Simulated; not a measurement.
# Mn2Cs2C6N6, r2SCAN: a self-consistent calculation at fixed positions

Program: an electronic-structure code (development build), plane waves with its own PAW datasets. The cell is disordered. It was generated, and needn't be a real material.

## Input

Lengths are in Å, energies in eV and positions fractional. Keys for the starting density, mixing and convergence are left out.

```yaml
crystal:
  lattice:
    - [6.247906, 0.50813, -1.267967]
    - [0.520525, 6.759868, 0.761282]
    - [0.585927, 0.722073, 7.498244]
  atoms:
    - { symbol: Mn, position: [0.040217, 0.810674, 0.618225] }
    - { symbol: Mn, position: [0.471416, 0.247018, 0.718847] }
    - { symbol: Cs, position: [0.809591, 0.931278, 0.134216] }
    - { symbol: Cs, position: [0.235512, 0.378376, 0.111519] }
    - { symbol: C, position: [0.512237, 0.630206, 0.357604] }
    - { symbol: C, position: [0.544297, 0.052368, 0.449306] }
    - { symbol: C, position: [0.226435, 0.533165, 0.488502] }
    - { symbol: C, position: [0.1613, 0.162224, 0.521986] }
    - { symbol: C, position: [0.322375, 0.885418, 0.175559] }
    - { symbol: C, position: [0.724516, 0.438129, 0.097533] }
    - { symbol: "N", position: [0.896606, 0.45798, 0.411284] }
    - { symbol: "N", position: [0.743701, 0.603882, 0.614397] }
    - { symbol: "N", position: [0.834367, 0.165802, 0.464336] }
    - { symbol: "N", position: [0.207839, 0.856349, 0.916864] }
    - { symbol: "N", position: [0.038731, 0.129081, 0.768338] }
    - { symbol: "N", position: [0.504909, 0.700224, 0.920098] }
kpoints:
  mp_grid: { grid: [3, 3, 3], shift: [0.5, 0.5, 0.0] }
magnetization:
  spin_polarized: false
scf:
  occupations: { method: fermi_dirac }
  lower_state_search: "off"
hamiltonian:
  pseudopotentials: { kind: paw }
  xc: r2scan
basis:
  ecutwfc: 500
```

## Result

- Free energy: -22937.6868 eV per cell, -1433.6054 eV per atom (its zero depends on the PAW datasets)
- Energy extrapolated to zero smearing: -22937.3932 eV per cell
- Valence electrons: 102
- k-points at the start of the run: 14
- Spin: not polarised

Electrons near each atom are the smooth valence density's integral over a sphere (radii in Å: Mn 1.40, Cs 1.40, C 1.06, N 1.02). The spheres may overlap, only waves up to 11 Å⁻¹ are summed, and the values aren't ionic charges.

| Atom | Electrons |
|---|---|
| Mn 1 | 13.66 |
| Mn 2 | 13.63 |
| Cs 3 | 6.70 |
| Cs 4 | 6.70 |
| C 5 | 2.97 |
| C 6 | 2.94 |
| C 7 | 3.04 |
| C 8 | 3.03 |
| C 9 | 3.02 |
| C 10 | 2.93 |
| N 11 | 4.15 |
| N 12 | 4.15 |
| N 13 | 4.27 |
| N 14 | 4.29 |
| N 15 | 4.24 |
| N 16 | 4.20 |

Long-wave Fourier components of the smooth valence density, as its integral over the cell times exp(-iG·r), in electrons:

| h k l | d, Å | Re | Im |
|---|---|---|---|
| 0 0 1 | 7.306 | -14.2 | 12.7 |
| 0 1 0 | 6.583 | 4.06 | -0.33 |
| 1 0 0 | 6.273 | 3.08 | -5.20 |
| 0 1 1 | 5.568 | 4.02 | 8.81 |
| 1 0 -1 | 5.144 | -17.2 | -4.09 |
| 1 1 0 | 4.953 | 7.39 | 9.60 |
| 1 0 1 | 4.450 | -3.27 | -4.72 |
| 0 1 -1 | 4.412 | -2.12 | -3.22 |
| 1 -1 0 | 4.217 | 7.31 | -14.2 |
| 1 1 1 | 4.215 | -9.96 | -1.80 |
| 1 -1 -1 | 4.115 | -19.5 | 2.84 |
| 1 1 -1 | 3.994 | 10.6 | -13.4 |
| 0 0 2 | 3.653 | 2.27 | -16.4 |
| 0 1 2 | 3.560 | -0.84 | 6.49 |

This state isn't known to be the ground state.
